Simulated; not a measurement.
# In2Sb2, HSE06: a self-consistent calculation at fixed positions

Program: an electronic-structure code (development build), plane waves with its own PAW datasets. The cell is a known structure type with other elements put in, then strained and with its atoms displaced. It was generated, and needn't be a real material.

## Input

Lengths are in Å, energies in eV and positions fractional. Keys for the starting density, mixing and convergence are left out.

```yaml
crystal:
  lattice:
    - [2.396789, 3.727455, -0.078779]
    - [-2.174145, 3.598911, -0.089167]
    - [0.013763, -0.128471, 5.653478]
  atoms:
    - { symbol: In, position: [0.014204, 0.007325, 0.986223] }
    - { symbol: In, position: [0.025466, 0.983491, 0.545559] }
    - { symbol: Sb, position: [0.36213, 0.346127, 0.265555] }
    - { symbol: Sb, position: [0.648546, 0.666923, 0.740775] }
kpoints:
  mp_grid: { grid: [3, 3, 2], shift: [0, 0, 0] }
magnetization:
  spin_polarized: false
scf:
  occupations: { method: methfessel_paxton, width: 0.0212 }
hamiltonian:
  pseudopotentials: { kind: paw }
  xc: hse06
basis:
  ecutwfc: 420
```

## Result

The hybrid ran on the mesh above. Its free energy and density were then corrected to a 5×5×3 mesh, by adding the change that a PBE run showed between the two meshes.

- Free energy: -24178.3673 eV per cell, -6044.5918 eV per atom (its zero depends on the PAW datasets)
- Valence electrons: 56
- k-points at the start of the run: 10
- Spin: not polarised

Electrons near each atom are the smooth valence density's integral over a sphere (radii in Å: In 1.40, Sb 1.40). The spheres may overlap, only waves up to 11 Å⁻¹ are summed, and the values aren't ionic charges.

| Atom | Electrons |
|---|---|
| In 1 | 11.69 |
| In 2 | 11.77 |
| Sb 3 | 13.15 |
| Sb 4 | 13.29 |

Long-wave Fourier components of the smooth valence density, as its integral over the cell times exp(-iG·r), in electrons:

| h k l | d, Å | Re | Im |
|---|---|---|---|
| 0 0 1 | 5.649 | -1.55 | 4.01 |
| 1 0 0 | 3.978 | 4.91 | -1.85 |
| 0 1 0 | 3.774 | 6.69 | 0.98 |
| 1 1 0 | 3.656 | 10.7 | -1.19 |
| 1 0 -1 | 3.282 | 15.8 | -2.68 |
| 1 0 1 | 3.224 | -13.0 | 4.20 |
| 0 1 -1 | 3.181 | 17.0 | -4.43 |
| 1 1 -1 | 3.135 | -16.8 | -2.62 |
| 0 1 1 | 3.096 | -14.5 | 2.63 |
| 1 1 1 | 3.007 | 17.6 | 0.58 |
| 0 0 2 | 2.825 | -3.54 | -1.99 |
| 1 0 -2 | 2.324 | 17.7 | 0.83 |
| 0 1 -2 | 2.294 | 15.3 | 2.32 |
| 1 1 -2 | 2.286 | 16.7 | 0.87 |

This state isn't known to be the ground state.
